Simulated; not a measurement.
# Fe4P2O10, PBE +U: a self-consistent calculation at fixed positions

Program: an electronic-structure code (development build), plane waves with its own PAW datasets. The cell is strained, with displaced atoms. It was generated, and needn't be a real material.

## Input

Lengths are in Å, energies in eV and positions fractional. Keys for the starting density, mixing and convergence are left out.

```yaml
crystal:
  lattice:
    - [-0.004315, 5.482679, 0.065406]
    - [5.49582, -0.004315, 0.018368]
    - [2.724316, 2.662849, -6.349878]
  atoms:
    - { symbol: Fe, position: [0.518839, 0.493708, 0.980023], spin: 4.0 }
    - { symbol: Fe, position: [0.512771, 0.01452, 0.48997], spin: 4.0 }
    - { symbol: Fe, position: [0.000411, 0.514357, 0.007035], spin: 4.0 }
    - { symbol: Fe, position: [0.492501, 0.516419, 0.507434], spin: 4.0 }
    - { symbol: P, position: [0.858281, 0.143277, 0.749911], spin: 0.0 }
    - { symbol: P, position: [0.126045, 0.877245, 0.250685], spin: 0.0 }
    - { symbol: O, position: [0.308348, 0.818794, 0.364699], spin: 0.0 }
    - { symbol: O, position: [0.818962, 0.816768, 0.888878], spin: 0.0 }
    - { symbol: O, position: [0.8472, 0.770258, 0.386849], spin: 0.0 }
    - { symbol: O, position: [0.796325, 0.295176, 0.87452], spin: 0.0 }
    - { symbol: O, position: [0.7154, 0.169566, 0.615674], spin: 0.0 }
    - { symbol: O, position: [0.199867, 0.703762, 0.098337], spin: 0.0 }
    - { symbol: O, position: [0.180539, 0.15666, 0.627515], spin: 0.0 }
    - { symbol: O, position: [0.194451, 0.181841, 0.106217], spin: 0.0 }
    - { symbol: O, position: [0.631204, 0.371143, 0.248371], spin: 0.0 }
    - { symbol: O, position: [0.376673, 0.619501, 0.752648], spin: 0.0 }
kpoints:
  mp_grid: { grid: [4, 4, 3], shift: [0.0, 0.5, 0.0] }
magnetization:
  spin_polarized: true
scf:
  occupations: { method: fermi_dirac }
  lower_state_search: full
hamiltonian:
  pseudopotentials: { kind: paw }
  xc: pbe
  hubbard:
    projectors: all-electron-ortho-atomic
    sites: [{ species: Fe, l: d, u_eff: 5.62 }]
basis:
  ecutwfc: 420
```

## Result

- Free energy: -25099.5511 eV per cell, -1568.7219 eV per atom (its zero depends on the PAW datasets)
- Energy extrapolated to zero smearing: -25099.5507 eV per cell
- Valence electrons: 134
- k-points at the start of the run: 24
- Spin: collinear
- Total spin moment of the cell: about 0.0 μB

Electrons near each atom are the smooth valence density's integral over a sphere (radii in Å: Fe 1.40, P 1.39, O 0.95). The spheres may overlap, only waves up to 11 Å⁻¹ are summed, and the values aren't ionic charges. The spin moments are the program's own, from other spheres that don't overlap.

| Atom | Electrons | Spin moment, μB |
|---|---|---|
| Fe 1 | 15.53 | -3.39 |
| Fe 2 | 15.14 | 3.94 |
| Fe 3 | 15.32 | -3.89 |
| Fe 4 | 15.32 | 3.41 |
| P 5 | 9.78 | 0.00 |
| P 6 | 9.50 | 0.00 |
| O 7 | 5.98 | 0.05 |
| O 8 | 5.81 | -0.10 |
| O 9 | 5.96 | 0.04 |
| O 10 | 6.06 | -0.03 |
| O 11 | 6.03 | 0.05 |
| O 12 | 5.82 | -0.11 |
| O 13 | 5.78 | 0.09 |
| O 14 | 5.86 | -0.06 |
| O 15 | 5.65 | 0.04 |
| O 16 | 5.69 | 0.02 |

Long-wave Fourier components of the smooth valence density, as its integral over the cell times exp(-iG·r), in electrons:

| h k l | d, Å | Re | Im |
|---|---|---|---|
| 0 0 1 | 6.390 | 1.31 | 1.72 |
| 1 0 0 | 5.082 | -21.1 | 1.94 |
| 0 1 0 | 5.061 | -20.9 | 1.51 |
| 0 1 1 | 5.037 | -21.0 | -1.03 |
| 1 0 1 | 4.995 | 20.1 | -1.97 |
| 1 -1 0 | 3.884 | -0.82 | -3.99 |
| 1 1 1 | 3.878 | -0.15 | 4.26 |
| 1 0 -1 | 3.403 | 35.3 | 1.34 |
| 0 1 -1 | 3.378 | -36.2 | 1.54 |
| 0 1 2 | 3.356 | -35.2 | 0.40 |
| 1 1 0 | 3.347 | 16.2 | 0.70 |
| 1 -1 -1 | 3.337 | 15.7 | -7.61 |
| 1 0 2 | 3.325 | -34.2 | -2.53 |
| 1 -1 1 | 3.301 | -15.2 | 0.55 |

This state isn't known to be the ground state.
